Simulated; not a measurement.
# S4Ge2, a composed functional: a self-consistent calculation at fixed positions

Program: an electronic-structure code (development build), plane waves with its own PAW datasets. The cell matches entry 1528803 of the Crystallography Open Database, at 1.004 times its volume per atom.

## Input

Lengths are in Å, energies in eV and positions fractional. Keys for the starting density, mixing and convergence are left out.

```yaml
crystal:
  lattice:
    - [0.0, 5.486349, 0.0]
    - [5.486349, 0.0, 0.0]
    - [2.743174, 2.743174, -4.576796]
  atoms:
    - { symbol: S, position: [0.375, 0.3637, 0.75] }
    - { symbol: S, position: [0.6363, 0.125, 0.25] }
    - { symbol: S, position: [0.875, 0.8863, 0.75] }
    - { symbol: S, position: [0.1137, 0.625, 0.25] }
    - { symbol: Ge, position: [0.0, 0.0, 0.0] }
    - { symbol: Ge, position: [0.75, 0.25, 0.5] }
kpoints:
  mp_grid: { grid: [4, 4, 4], shift: [0.0, 0.0, 0.0] }
magnetization:
  spin_polarized: false
scf:
  occupations: { method: fermi_dirac }
  lower_state_search: "off"
hamiltonian:
  pseudopotentials: { kind: paw }
  xc: { exchange: { rpw86: 0.84, slater: 0.16 }, correlation: vwn5 }
basis:
  ecutwfc: 420
```

## Result

- Free energy: -12372.1678 eV per cell, -2062.0280 eV per atom (its zero depends on the PAW datasets)
- Energy extrapolated to zero smearing: -12372.1678 eV per cell
- Valence electrons: 52
- k-points at the start of the run: 13
- Spin: not polarised

Electrons near each atom are the smooth valence density's integral over a sphere (radii in Å: S 1.32, Ge 1.40). The spheres may overlap, only waves up to 11 Å⁻¹ are summed, and the values aren't ionic charges.

| Atom | Electrons |
|---|---|
| S 1 | 5.41 |
| S 2 | 5.41 |
| S 3 | 5.41 |
| S 4 | 5.41 |
| Ge 5 | 13.45 |
| Ge 6 | 13.45 |

Long-wave Fourier components of the smooth valence density, as the integral over the cell of the density times exp(-iG·r), in electrons:

| h k l | d, Å | Re | Im |
|---|---|---|---|
| 0 1 0 | 4.706 | 12.0 | -12.0 |
| 0 1 1 | 4.706 | 12.0 | 12.0 |
| 1 0 0 | 4.706 | 12.0 | 12.0 |
| 1 0 1 | 4.706 | 12.0 | -12.0 |
| 1 1 0 | 2.959 | 19.1 | 10.4 |
| 1 1 2 | 2.959 | 19.1 | -10.4 |
| 1 -1 1 | 2.959 | 19.1 | 10.4 |
| 1 -1 -1 | 2.959 | 19.1 | -10.4 |
| 0 2 1 | 2.743 | 9.34 | 0.00 |
| 2 0 1 | 2.743 | 9.34 | 0.00 |
| 0 1 2 | 2.667 | 8.59 | -8.59 |
| 0 1 -1 | 2.667 | 8.59 | 8.59 |
| 1 0 2 | 2.667 | 8.59 | 8.59 |
| 1 0 -1 | 2.667 | 8.59 | -8.59 |

This state isn't known to be the ground state.
